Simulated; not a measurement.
# Rh4Tb2Ge4, PBE: a self-consistent calculation at fixed positions

Program: an electronic-structure code (development build), plane waves with its own PAW datasets. The cell is strained, with displaced atoms. It was generated, and needn't be a real material.

## Input

Lengths are in Å, energies in eV and positions fractional. Keys for the starting density, mixing and convergence are left out.

```yaml
crystal:
  lattice:
    - [0.016707, 8.266231, -0.018922]
    - [4.145267, 0.008353, 0.005551]
    - [2.069861, 2.082578, -5.185915]
  atoms:
    - { symbol: Rh, position: [0.372696, 0.260638, 0.505966] }
    - { symbol: Rh, position: [0.869291, 0.25092, 0.495264] }
    - { symbol: Rh, position: [0.127852, 0.745783, 0.496489] }
    - { symbol: Rh, position: [0.630907, 0.742928, 0.49411] }
    - { symbol: Tb, position: [0.998773, 0.013451, 0.9997] }
    - { symbol: Tb, position: [0.500806, 0.001978, 0.001934] }
    - { symbol: Ge, position: [0.18598, 0.375663, 0.245323] }
    - { symbol: Ge, position: [0.688579, 0.354266, 0.246411] }
    - { symbol: Ge, position: [0.306346, 0.614519, 0.760291] }
    - { symbol: Ge, position: [0.809777, 0.615924, 0.76351] }
kpoints:
  mp_grid: { grid: [3, 5, 4], shift: [0.0, 0.5, 0.0] }
magnetization:
  spin_polarized: false
scf:
  occupations: { method: fermi_dirac }
  lower_state_search: "off"
hamiltonian:
  pseudopotentials: { kind: paw }
  xc: pbe
basis:
  ecutwfc: 420
```

## Result

- Free energy: -62677.4594 eV per cell, -6267.7459 eV per atom (its zero depends on the PAW datasets)
- Energy extrapolated to zero smearing: -62676.5862 eV per cell
- Valence electrons: 162
- k-points at the start of the run: 31
- Spin: not polarised

Electrons near each atom are the smooth valence density's integral over a sphere (radii in Å: Rh 1.40, Tb 1.40, Ge 1.40). The spheres may overlap, only waves up to 11 Å⁻¹ are summed, and the values aren't ionic charges.

| Atom | Electrons |
|---|---|
| Rh 1 | 16.44 |
| Rh 2 | 16.46 |
| Rh 3 | 16.45 |
| Rh 4 | 16.45 |
| Tb 5 | 16.91 |
| Tb 6 | 16.90 |
| Ge 7 | 13.40 |
| Ge 8 | 13.47 |
| Ge 9 | 13.38 |
| Ge 10 | 13.35 |

Long-wave Fourier components of the smooth valence density, as the integral over the cell of the density times exp(-iG·r), in electrons:

| h k l | d, Å | Re | Im |
|---|---|---|---|
| 1 0 0 | 7.666 | 0.44 | 0.65 |
| 1 0 1 | 5.314 | 1.23 | -0.31 |
| 0 0 1 | 5.184 | -24.0 | -0.97 |
| 0 1 0 | 3.853 | -5.30 | -3.22 |
| 0 1 1 | 3.845 | -2.39 | -2.76 |
| 2 0 1 | 3.845 | -2.43 | -0.17 |
| 2 0 0 | 3.833 | -7.03 | -0.85 |
| 1 0 -1 | 3.700 | -0.77 | 0.18 |
| 1 1 1 | 3.653 | -0.85 | -2.36 |
| 1 -1 0 | 3.645 | -1.01 | 1.82 |
| 1 1 0 | 3.270 | 0.88 | 1.35 |
| 1 -1 -1 | 3.256 | -1.89 | -0.95 |
| 2 1 1 | 2.933 | 18.9 | 0.98 |
| 2 -1 0 | 2.921 | 18.9 | -0.01 |

This state isn't known to be the ground state. Spin polarisation was switched off, and a magnetic state may lie much lower.
